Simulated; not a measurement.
# S4Nb2Na2, LDA: a self-consistent calculation at fixed positions

Program: an electronic-structure code (development build), plane waves with its own PAW datasets. The cell is a known structure type with other elements put in, then strained and with its atoms displaced. It was generated, and needn't be a real material.

## Input

Lengths are in Å, energies in eV and positions fractional. Keys for the starting density, mixing and convergence are left out.

```yaml
crystal:
  lattice:
    - [1.656974, 2.929775, -0.025691]
    - [-1.681658, 2.944027, -0.0557]
    - [0.132655, -0.207729, 14.899377]
  atoms:
    - { symbol: S, position: [0.303413, 0.384008, 0.151463] }
    - { symbol: S, position: [0.666299, 0.719654, 0.651744] }
    - { symbol: S, position: [0.310961, 0.362422, 0.358138] }
    - { symbol: S, position: [0.654084, 0.722544, 0.860901] }
    - { symbol: Nb, position: [0.987771, 0.968423, 0.26773] }
    - { symbol: Nb, position: [0.966864, 0.015962, 0.741842] }
    - { symbol: Na, position: [0.913722, 0.049361, 0.01538] }
    - { symbol: Na, position: [0.04298, 0.98277, 0.513395] }
kpoints:
  mp_grid: { grid: [6, 6, 2], shift: [0.5, 0.5, 0.0] }
magnetization:
  spin_polarized: false
scf:
  occupations: { method: gaussian, width: 0.0129 }
  lower_state_search: "off"
hamiltonian:
  pseudopotentials: { kind: paw }
  xc: lda
basis:
  ecutwfc: 420
```

## Result

- Free energy: -15305.2267 eV per cell, -1913.1533 eV per atom (its zero depends on the PAW datasets)
- Energy extrapolated to zero smearing: -15305.2267 eV per cell
- Valence electrons: 68
- k-points at the start of the run: 36
- Spin: not polarised

Electrons near each atom are the smooth valence density's integral over a sphere (radii in Å: S 1.32, Nb 1.40, Na 1.40). The spheres may overlap, only waves up to 11 Å⁻¹ are summed, and the values aren't ionic charges.

| Atom | Electrons |
|---|---|
| S 1 | 5.42 |
| S 2 | 5.76 |
| S 3 | 5.70 |
| S 4 | 5.32 |
| Nb 5 | 11.65 |
| Nb 6 | 11.63 |
| Na 7 | 8.32 |
| Na 8 | 8.33 |

Long-wave Fourier components of the smooth valence density, as the integral over the cell of the density times exp(-iG·r), in electrons:

| h k l | d, Å | Re | Im |
|---|---|---|---|
| 0 0 1 | 14.893 | -1.96 | -0.10 |
| 0 0 2 | 7.447 | -11.8 | -1.25 |
| 0 0 3 | 4.964 | 4.78 | -0.52 |
| 0 0 4 | 3.723 | 16.7 | -5.24 |
| 0 0 5 | 2.979 | -5.76 | 0.51 |
| 1 1 0 | 2.936 | 20.0 | 4.15 |
| 0 1 0 | 2.912 | 21.3 | 0.70 |
| 1 1 -1 | 2.896 | -8.51 | 3.20 |
| 1 0 0 | 2.892 | 20.4 | 3.02 |
| 0 1 -1 | 2.874 | 3.50 | -4.60 |
| 1 1 1 | 2.865 | 6.35 | 1.04 |
| 0 1 1 | 2.842 | -6.13 | -0.36 |
| 1 0 1 | 2.840 | -8.88 | 4.32 |
| 1 0 -1 | 2.838 | 5.27 | 5.85 |

This state isn't known to be the ground state.
